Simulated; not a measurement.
# Si4Pr2, PBE +U: a self-consistent calculation at fixed positions

Program: an electronic-structure code (development build), plane waves with its own PAW datasets. The cell is a crystal's, with a point defect. It was generated, and needn't be a real material.

## Input

Lengths are in Å, energies in eV and positions fractional. Keys for the starting density, mixing and convergence are left out.

```yaml
crystal:
  lattice:
    - [0.0792, 4.24267, 0.020839]
    - [4.290817, 0.0792, -0.03794]
    - [2.247525, 2.126596, -7.18898]
  atoms:
    - { symbol: Si, position: [0.428735, 0.421602, 0.16003], spin: 0.0 }
    - { symbol: Si, position: [0.17586, 0.657549, 0.674452], spin: 0.0 }
    - { symbol: Pr, position: [0.343411, 0.842467, 0.326351], spin: 2.0 }
    - { symbol: Si, position: [0.594665, 0.584048, 0.84366], spin: 0.0 }
    - { symbol: Pr, position: [0.014325, 0.987108, 0.996942], spin: 2.0 }
    - { symbol: Si, position: [0.743034, 0.241273, 0.49828], spin: 0.0 }
kpoints:
  mp_grid: { grid: [5, 5, 3], shift: [0.0, 0.5, 0.0] }
magnetization:
  spin_polarized: true
scf:
  occupations: { method: fermi_dirac, width: 0.0621 }
hamiltonian:
  pseudopotentials: { kind: paw }
  xc: pbe
  hubbard:
    projectors: all-electron-ortho-atomic
    sites: [{ species: Pr, l: f, u_eff: 6.06 }]
basis:
  ecutwfc: 420
```

## Result

- Free energy: -16408.2045 eV per cell, -2734.7007 eV per atom (its zero depends on the PAW datasets)
- Energy extrapolated to zero smearing: -16408.1817 eV per cell
- Valence electrons: 42
- k-points at the start of the run: 38
- Spin: collinear
- Total spin moment of the cell: about 4.3 μB

Electrons near each atom are the smooth valence density's integral over a sphere (radii in Å: Si 1.40, Pr 1.40). The spheres may overlap, only waves up to 11 Å⁻¹ are summed, and the values aren't ionic charges. The spin moments are the program's own, from other spheres that don't overlap.

| Atom | Electrons | Spin moment, μB |
|---|---|---|
| Si 1 | 3.83 | -0.01 |
| Si 2 | 3.40 | 0.00 |
| Pr 3 | 10.93 | 1.90 |
| Si 4 | 3.44 | 0.00 |
| Pr 5 | 10.45 | 2.06 |
| Si 6 | 2.79 | -0.02 |

Long-wave Fourier components of the smooth valence density, as its integral over the cell times exp(-iG·r), in electrons:

| h k l | d, Å | Re | Im |
|---|---|---|---|
| 0 0 1 | 7.179 | 4.66 | -6.80 |
| 0 1 1 | 4.129 | 7.02 | -5.90 |
| 0 1 0 | 4.089 | 7.66 | 7.10 |
| 1 0 0 | 4.078 | 0.64 | -7.03 |
| 1 0 1 | 4.056 | 1.61 | 6.48 |
| 0 0 2 | 3.590 | 2.28 | 4.68 |
| 0 1 2 | 3.222 | 1.04 | -0.57 |
| 1 0 -1 | 3.190 | 10.6 | -2.56 |
| 0 1 -1 | 3.166 | 1.01 | 2.16 |
| 1 0 2 | 3.158 | 10.3 | 1.29 |
| 1 1 1 | 3.073 | 0.06 | 0.21 |
| 1 -1 0 | 2.961 | -0.06 | -0.87 |
| 1 1 2 | 2.830 | 10.0 | 3.62 |
| 1 1 0 | 2.820 | 9.22 | -3.94 |

This state isn't known to be the ground state. An open f shell has many self-consistent states, and a run often ends in a higher one.
